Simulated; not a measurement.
# Mg4Se2Si2, r2SCAN0: a self-consistent calculation at fixed positions

Program: an electronic-structure code (development build), plane waves with its own PAW datasets. The cell is a known structure type with other elements put in, at an estimated volume. It was generated, and needn't be a real material.

## Input

Lengths are in Å, energies in eV and positions fractional. Keys for the starting density, mixing and convergence are left out.

```yaml
crystal:
  lattice:
    - [2.266869, 3.92633, 0.0]
    - [-2.266869, 3.92633, 0.0]
    - [0.0, 0.0, 9.103711]
  atoms:
    - { symbol: Mg, position: [0.33333, 0.33334, 0.5782] }
    - { symbol: Mg, position: [0.66666, 0.66667, 0.0782] }
    - { symbol: Mg, position: [0.33333, 0.33334, 0.9218] }
    - { symbol: Mg, position: [0.66667, 0.66667, 0.4218] }
    - { symbol: Se, position: [0.33333, 0.33334, 0.25] }
    - { symbol: Se, position: [0.66666, 0.66667, 0.75] }
    - { symbol: Si, position: [0.0, 0.0, 0.25] }
    - { symbol: Si, position: [0.0, 0.0, 0.75] }
kpoints:
  mp_grid: { grid: [3, 3, 1], shift: [0, 0, 0] }
magnetization:
  spin_polarized: false
scf:
  occupations: { method: fermi_dirac }
hamiltonian:
  pseudopotentials: { kind: paw }
  xc: r2scan0
basis:
  ecutwfc: 500
```

## Result

The hybrid ran on the mesh above. Its free energy and density were then corrected to a 5×5×2 mesh, by adding the change that an r2SCAN run showed between the two meshes.

- Free energy: -19934.0778 eV per cell, -2491.7597 eV per atom (its zero depends on the PAW datasets)
- Valence electrons: 80
- k-points at the start of the run: 3
- Spin: not polarised

Electrons near each atom are the smooth valence density's integral over a sphere (radii in Å: Mg 1.40, Se 1.40, Si 1.40). The spheres may overlap, only waves up to 11 Å⁻¹ are summed, and the values aren't ionic charges.

| Atom | Electrons |
|---|---|
| Mg 1 | 8.86 |
| Mg 2 | 8.86 |
| Mg 3 | 8.86 |
| Mg 4 | 8.86 |
| Se 5 | 15.06 |
| Se 6 | 15.06 |
| Si 7 | 3.09 |
| Si 8 | 3.09 |

Long-wave Fourier components of the smooth valence density, as its integral over the cell times exp(-iG·r), in electrons:

| h k l | d, Å | Re | Im |
|---|---|---|---|
| 0 0 2 | 4.552 | -12.6 | 0.00 |
| 0 1 0 | 3.926 | -24.3 | 0.00 |
| 1 0 0 | 3.926 | -24.3 | 0.00 |
| 1 1 0 | 3.926 | -24.3 | 0.00 |
| 0 1 1 | 3.605 | -8.44 | 0.00 |
| 0 1 -1 | 3.605 | 8.44 | 0.00 |
| 1 0 1 | 3.605 | -8.44 | 0.00 |
| 1 0 -1 | 3.605 | 8.44 | 0.00 |
| 1 1 1 | 3.605 | 8.44 | 0.00 |
| 1 1 -1 | 3.605 | -8.44 | 0.00 |
| 0 1 2 | 2.973 | 1.19 | 0.00 |
| 0 1 -2 | 2.973 | 1.19 | 0.00 |
| 1 0 2 | 2.973 | 1.19 | 0.00 |
| 1 0 -2 | 2.973 | 1.19 | 0.00 |

This state isn't known to be the ground state.
